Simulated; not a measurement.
# Ni4C4O12, PBE: a self-consistent calculation at fixed positions

Program: an electronic-structure code (development build), plane waves with its own PAW datasets. The cell is a known structure type with other elements put in, at an estimated volume. It was generated, and needn't be a real material.

## Input

Lengths are in Å, energies in eV and positions fractional. Keys for the starting density, mixing and convergence are left out.

```yaml
crystal:
  lattice:
    - [0.0, 7.84393804, 0.0]
    - [4.52870141, 0.0, 0.0]
    - [-2.2643507, 1.30732002, 4.70771222]
  atoms:
    - { symbol: Ni, position: [0.0, 0.0, 0.0] }
    - { symbol: Ni, position: [0.5, 0.5, 0.0] }
    - { symbol: Ni, position: [0.25, 0.25, 0.5] }
    - { symbol: Ni, position: [0.75, 0.75, 0.5] }
    - { symbol: C, position: [0.375, 0.875, 0.75] }
    - { symbol: C, position: [0.875, 0.375, 0.75] }
    - { symbol: C, position: [0.125, 0.625, 0.25] }
    - { symbol: C, position: [0.625, 0.125, 0.25] }
    - { symbol: O, position: [0.375, 0.1529, 0.75] }
    - { symbol: O, position: [0.875, 0.6529, 0.75] }
    - { symbol: O, position: [0.01395, 0.23605, 0.75] }
    - { symbol: O, position: [0.51395, 0.73605, 0.75] }
    - { symbol: O, position: [0.23605, 0.73605, 0.75] }
    - { symbol: O, position: [0.73605, 0.23605, 0.75] }
    - { symbol: O, position: [0.125, 0.3471, 0.25] }
    - { symbol: O, position: [0.625, 0.8471, 0.25] }
    - { symbol: O, position: [0.48605, 0.26395, 0.25] }
    - { symbol: O, position: [0.98605, 0.76395, 0.25] }
    - { symbol: O, position: [0.26395, 0.76395, 0.25] }
    - { symbol: O, position: [0.76395, 0.26395, 0.25] }
kpoints:
  mp_grid: { grid: [3, 5, 4], shift: [0.0, 0.5, 0.5] }
magnetization:
  spin_polarized: true
scf:
  occupations: { method: fermi_dirac }
hamiltonian:
  pseudopotentials: { kind: paw }
  xc: pbe
basis:
  ecutwfc: 420
```

## Result

- Free energy: -31163.3379 eV per cell, -1558.1669 eV per atom (its zero depends on the PAW datasets)
- Energy extrapolated to zero smearing: -31163.3375 eV per cell
- Valence electrons: 160
- k-points at the start of the run: 30
- Spin: collinear
- Total spin moment of the cell: about 0.0 μB

Electrons near each atom are the smooth valence density's integral over a sphere (radii in Å: Ni 1.38, C 1.06, O 0.95). The spheres may overlap, only waves up to 11 Å⁻¹ are summed, and the values aren't ionic charges. The spin moments are the program's own, from other spheres that don't overlap.

| Atom | Electrons | Spin moment, μB |
|---|---|---|
| Ni 1 | 17.81 | -1.53 |
| Ni 2 | 17.81 | -1.53 |
| Ni 3 | 17.81 | 1.53 |
| Ni 4 | 17.81 | 1.53 |
| C 5 | 6.35 | 0.00 |
| C 6 | 6.35 | 0.00 |
| C 7 | 6.35 | 0.00 |
| C 8 | 6.35 | 0.00 |
| O 9 | 6.05 | 0.00 |
| O 10 | 6.05 | 0.00 |
| O 11 | 6.05 | 0.00 |
| O 12 | 6.05 | 0.00 |
| O 13 | 6.05 | 0.00 |
| O 14 | 6.05 | 0.00 |
| O 15 | 6.05 | 0.00 |
| O 16 | 6.05 | 0.00 |
| O 17 | 6.05 | 0.00 |
| O 18 | 6.05 | 0.00 |
| O 19 | 6.05 | 0.00 |
| O 20 | 6.05 | 0.00 |

Long-wave Fourier components of the smooth valence density, as its integral over the cell times exp(-iG·r), in electrons:

| h k l | d, Å | Re | Im |
|---|---|---|---|
| 1 1 -1 | 3.429 | 35.4 | 0.00 |
| 1 -1 0 | 3.429 | 35.4 | 0.00 |
| 2 0 1 | 3.429 | 35.4 | 0.00 |
| 2 0 -1 | 2.624 | 67.7 | 0.00 |
| 1 1 1 | 2.624 | 67.7 | 0.00 |
| 1 -1 2 | 2.624 | 67.7 | 0.00 |
| 0 0 2 | 2.354 | -2.88 | 0.00 |
| 0 2 -1 | 2.264 | 33.3 | 0.00 |
| 3 1 0 | 2.264 | 33.3 | 0.00 |
| 3 -1 1 | 2.264 | 33.3 | 0.00 |
| 0 2 0 | 2.041 | -28.9 | 0.00 |
| 0 2 -2 | 2.041 | 28.9 | 0.00 |
| 3 1 -1 | 2.041 | -28.9 | 0.00 |
| 3 -1 0 | 2.041 | 28.9 | 0.00 |

This state isn't known to be the ground state.
